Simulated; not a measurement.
# RbAg4P3, PBEsol: a self-consistent calculation at fixed positions

Program: an electronic-structure code (development build), plane waves with its own PAW datasets. The cell is a known structure type with other elements put in, at an estimated volume. It was generated, and needn't be a real material.

## Input

Lengths are in Å, energies in eV and positions fractional. Keys for the starting density, mixing and convergence are left out.

```yaml
crystal:
  lattice:
    - [4.227147, 0.0, 0.0]
    - [-2.113574, 3.660822, 0.0]
    - [-2.113574, 1.220274, 11.451643]
  atoms:
    - { symbol: Rb, position: [0.5, 0.5, 0.5] }
    - { symbol: Ag, position: [0.09027, 0.90973, 0.27081] }
    - { symbol: Ag, position: [0.90973, 0.09027, 0.72919] }
    - { symbol: Ag, position: [0.30177, 0.69823, 0.90531] }
    - { symbol: Ag, position: [0.69823, 0.30177, 0.09469] }
    - { symbol: P, position: [0.22904, 0.77096, 0.68712] }
    - { symbol: P, position: [0.77096, 0.22904, 0.31288] }
    - { symbol: P, position: [0.0, 0.0, 0.0] }
kpoints:
  mp_grid: { grid: [5, 5, 2], shift: [0.0, 0.0, 0.0] }
magnetization:
  spin_polarized: false
scf:
  occupations: { method: cold, width: 0.0677 }
  lower_state_search: "off"
hamiltonian:
  pseudopotentials: { kind: paw }
  xc: pbesol
total_charge: -2
basis:
  ecutwfc: 420
```

## Result

- Free energy: -35505.5077 eV per cell, -4438.1885 eV per atom (its zero depends on the PAW datasets)
- Energy extrapolated to zero smearing: -35505.5066 eV per cell
- Valence electrons: 102
- k-points at the start of the run: 18
- Spin: not polarised

Electrons near each atom are the smooth valence density's integral over a sphere (radii in Å: Rb 1.40, Ag 1.40, P 1.39). The spheres may overlap, only waves up to 11 Å⁻¹ are summed, and the values aren't ionic charges.

| Atom | Electrons |
|---|---|
| Rb 1 | 7.59 |
| Ag 2 | 18.27 |
| Ag 3 | 18.27 |
| Ag 4 | 18.18 |
| Ag 5 | 18.18 |
| P 6 | 4.70 |
| P 7 | 4.70 |
| P 8 | 4.47 |

Long-wave Fourier components of the smooth valence density, as its integral over the cell times exp(-iG·r), in electrons:

| h k l | d, Å | Re | Im |
|---|---|---|---|
| 0 0 1 | 11.452 | 18.3 | 0.00 |
| 0 0 2 | 5.726 | -14.6 | 0.00 |
| 0 0 3 | 3.817 | 7.41 | 0.00 |
| 1 -1 -1 | 3.640 | 12.9 | 0.00 |
| 1 0 0 | 3.640 | 12.9 | 0.00 |
| 0 1 0 | 3.640 | 12.9 | 0.00 |
| 1 -1 0 | 3.580 | -7.82 | 0.00 |
| 1 0 -1 | 3.580 | -7.82 | 0.00 |
| 0 1 1 | 3.580 | -7.82 | 0.00 |
| 1 0 1 | 3.368 | 0.57 | 0.00 |
| 1 -1 -2 | 3.368 | 0.58 | 0.00 |
| 0 1 -1 | 3.368 | 0.57 | 0.00 |
| 1 -1 1 | 3.231 | -51.7 | 0.00 |
| 1 0 -2 | 3.231 | -51.7 | 0.00 |

This state isn't known to be the ground state.
